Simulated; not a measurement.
# Ni3TbGa2, PBE: a self-consistent calculation at fixed positions

Program: an electronic-structure code (development build), plane waves with its own PAW datasets. The cell is a known structure type with other elements put in, then strained and with its atoms displaced. It was generated, and needn't be a real material.

## Input

Lengths are in Å, energies in eV and positions fractional. Keys for the starting density, mixing and convergence are left out.

```yaml
crystal:
  lattice:
    - [4.448456, 7.550273, 0.092801]
    - [-4.216971, 7.416625, -0.002306]
    - [0.043846, 0.024087, 3.952967]
  atoms:
    - { symbol: Ni, position: [0.496494, 0.504335, 0.519175] }
    - { symbol: Ni, position: [0.489814, 0.011978, 0.487319] }
    - { symbol: Ni, position: [0.99199, 0.510045, 0.51679] }
    - { symbol: Tb, position: [0.003557, 0.999561, 0.006416] }
    - { symbol: Ga, position: [0.321941, 0.345382, 0.961124] }
    - { symbol: Ga, position: [0.673337, 0.666277, 0.972385] }
kpoints:
  mp_grid: { grid: [3, 3, 5], shift: [0.0, 0.0, 0.5] }
magnetization:
  spin_polarized: true
scf:
  occupations: { method: fermi_dirac }
hamiltonian:
  pseudopotentials: { kind: paw }
  xc: pbe
basis:
  ecutwfc: 420
```

## Result

- Free energy: -35018.7084 eV per cell, -5836.4514 eV per atom (its zero depends on the PAW datasets)
- Energy extrapolated to zero smearing: -35018.3980 eV per cell
- Valence electrons: 99
- k-points at the start of the run: 23
- Spin: collinear
- Total spin moment of the cell: about -3.6 μB

Electrons near each atom are the smooth valence density's integral over a sphere (radii in Å: Ni 1.38, Tb 1.40, Ga 1.40). The spheres may overlap, only waves up to 11 Å⁻¹ are summed, and the values aren't ionic charges. The spin moments are the program's own, from other spheres that don't overlap.

| Atom | Electrons | Spin moment, μB |
|---|---|---|
| Ni 1 | 16.86 | 0.79 |
| Ni 2 | 16.87 | 0.81 |
| Ni 3 | 16.87 | 0.75 |
| Tb 4 | 16.58 | -5.53 |
| Ga 5 | 11.49 | -0.03 |
| Ga 6 | 11.50 | -0.03 |

Long-wave Fourier components of the smooth valence density, as its integral over the cell times exp(-iG·r), in electrons:

| h k l | d, Å | Re | Im |
|---|---|---|---|
| 1 0 0 | 7.597 | -11.0 | -1.16 |
| 1 1 0 | 7.480 | -12.6 | 0.26 |
| 0 1 0 | 7.398 | -13.1 | 0.78 |
| 2 1 0 | 4.380 | 20.0 | -0.79 |
| 1 -1 0 | 4.330 | 20.1 | -2.44 |
| 1 2 0 | 4.266 | 19.8 | -0.80 |
| 0 0 1 | 3.952 | -11.7 | 5.96 |
| 2 0 0 | 3.799 | 46.0 | 3.12 |
| 2 2 0 | 3.740 | 48.5 | -0.98 |
| 0 2 0 | 3.699 | 48.8 | -4.19 |
| 1 0 1 | 3.542 | 19.1 | -1.16 |
| 1 1 1 | 3.511 | 16.7 | -1.64 |
| 0 1 -1 | 3.505 | 16.6 | 7.44 |
| 1 1 -1 | 3.478 | 17.9 | 0.77 |

This state isn't known to be the ground state. An open f shell has many self-consistent states, and a run often ends in a higher one.
